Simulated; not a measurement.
# V2Pr2Si2, PBE: a self-consistent calculation at fixed positions

Program: an electronic-structure code (development build), plane waves with its own PAW datasets. The cell is a known structure type with other elements put in, at an estimated volume. It was generated, and needn't be a real material.

## Input

Lengths are in Å, energies in eV and positions fractional. Keys for the starting density, mixing and convergence are left out.

```yaml
crystal:
  lattice:
    - [4.04476166, 0.0, 0.0]
    - [0.0, 4.04476166, 0.0]
    - [0.0, 0.0, 7.63766128]
  atoms:
    - { symbol: V, position: [0.75, 0.25, 0.0] }
    - { symbol: V, position: [0.25, 0.75, 0.0] }
    - { symbol: Pr, position: [0.25, 0.25, 0.651] }
    - { symbol: Pr, position: [0.75, 0.75, 0.349] }
    - { symbol: Si, position: [0.25, 0.25, 0.244] }
    - { symbol: Si, position: [0.75, 0.75, 0.756] }
kpoints:
  mp_grid: { grid: [5, 5, 3], shift: [0.0, 0.0, 0.0] }
magnetization:
  spin_polarized: true
scf:
  occupations: { method: cold, width: 0.1355 }
hamiltonian:
  pseudopotentials: { kind: paw }
  xc: pbe
basis:
  ecutwfc: 420
```

## Result

- Free energy: -20967.5051 eV per cell, -3494.5842 eV per atom (its zero depends on the PAW datasets)
- Energy extrapolated to zero smearing: -20967.5024 eV per cell
- Valence electrons: 60
- k-points at the start of the run: 12
- Spin: collinear
- Total spin moment of the cell: about 4.7 μB

Electrons near each atom are the smooth valence density's integral over a sphere (radii in Å: V 1.40, Pr 1.40, Si 1.40). The spheres may overlap, only waves up to 11 Å⁻¹ are summed, and the values aren't ionic charges. The spin moments are the program's own, from other spheres that don't overlap.

| Atom | Electrons | Spin moment, μB |
|---|---|---|
| V 1 | 11.97 | -0.05 |
| V 2 | 11.97 | -0.05 |
| Pr 3 | 10.51 | 2.06 |
| Pr 4 | 10.51 | 2.06 |
| Si 5 | 3.42 | -0.02 |
| Si 6 | 3.42 | -0.02 |

Long-wave Fourier components of the smooth valence density, as its integral over the cell times exp(-iG·r), in electrons:

| h k l | d, Å | Re | Im |
|---|---|---|---|
| 0 0 1 | 7.638 | 11.3 | 0.00 |
| 0 0 2 | 3.819 | 10.6 | 0.00 |
| 0 1 1 | 3.575 | 8.01 | 0.00 |
| 0 1 -1 | 3.575 | -8.01 | 0.00 |
| 1 0 1 | 3.575 | 8.01 | 0.00 |
| 1 0 -1 | 3.575 | -8.01 | 0.00 |
| 1 1 0 | 2.860 | 3.65 | 0.00 |
| 1 -1 0 | 2.860 | -3.65 | 0.00 |
| 0 1 2 | 2.777 | -9.46 | 0.00 |
| 0 1 -2 | 2.777 | 9.46 | 0.00 |
| 1 0 2 | 2.777 | -9.46 | 0.00 |
| 1 0 -2 | 2.777 | 9.46 | 0.00 |
| 1 1 1 | 2.678 | 20.6 | 0.00 |
| 1 1 -1 | 2.678 | 20.6 | 0.00 |

A later search on this cell and these settings reached a state 3.5 meV per atom lower, so the state above isn't the ground state. An open f shell has many self-consistent states, and a run often ends in a higher one.
